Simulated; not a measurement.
# CsH, a composed functional: a self-consistent calculation at fixed positions

Program: an electronic-structure code (development build), plane waves with its own PAW datasets. The cell is a known structure type with other elements put in, at an estimated volume. It was generated, and needn't be a real material.

## Input

Lengths are in Å, energies in eV and positions fractional. Keys for the starting density, mixing and convergence are left out.

```yaml
crystal:
  lattice:
    - [0.0, 3.110411, 3.110411]
    - [3.110411, 0.0, 3.110411]
    - [3.110411, 3.110411, 0.0]
  atoms:
    - { symbol: Cs, position: [0.0, 0.0, 0.0] }
    - { symbol: H, position: [0.5, 0.5, 0.5] }
kpoints:
  mp_grid: { grid: [5, 5, 5], shift: [0.0, 0.0, 0.0] }
magnetization:
  spin_polarized: false
scf:
  occupations: { method: fermi_dirac }
  lower_state_search: "off"
hamiltonian:
  pseudopotentials: { kind: paw }
  xc: { exchange: r2scan, correlation: pbesol }
basis:
  ecutwfc: 500
```

## Result

- Free energy: -5712.7477 eV per cell, -2856.3738 eV per atom (its zero depends on the PAW datasets)
- Energy extrapolated to zero smearing: -5712.7477 eV per cell
- Valence electrons: 10
- k-points at the start of the run: 10
- Spin: not polarised

Electrons near each atom are the smooth valence density's integral over a sphere (radii in Å: Cs 1.40, H 0.66). The spheres may overlap, only waves up to 11 Å⁻¹ are summed, and the values aren't ionic charges.

| Atom | Electrons |
|---|---|
| Cs 1 | 6.70 |
| H 2 | 0.61 |

Long-wave Fourier components of the smooth valence density, as its integral over the cell times exp(-iG·r), in electrons:

| h k l | d, Å | Re | Im |
|---|---|---|---|
| 0 0 1 | 3.592 | 3.05 | 0.00 |
| 0 1 0 | 3.592 | 3.05 | 0.00 |
| 1 0 0 | 3.592 | 3.05 | 0.00 |
| 1 1 1 | 3.592 | 3.05 | 0.00 |
| 0 1 1 | 3.110 | 4.16 | 0.00 |
| 1 0 1 | 3.110 | 4.16 | 0.00 |
| 1 1 0 | 3.110 | 4.16 | 0.00 |
| 1 2 1 | 2.199 | 1.62 | 0.00 |
| 2 1 1 | 2.199 | 1.62 | 0.00 |
| 0 1 -1 | 2.199 | 1.62 | 0.00 |
| 1 0 -1 | 2.199 | 1.62 | 0.00 |
| 1 1 2 | 2.199 | 1.62 | 0.00 |
| 1 -1 0 | 2.199 | 1.62 | 0.00 |
| 0 1 2 | 1.876 | -0.08 | 0.00 |

This state isn't known to be the ground state.
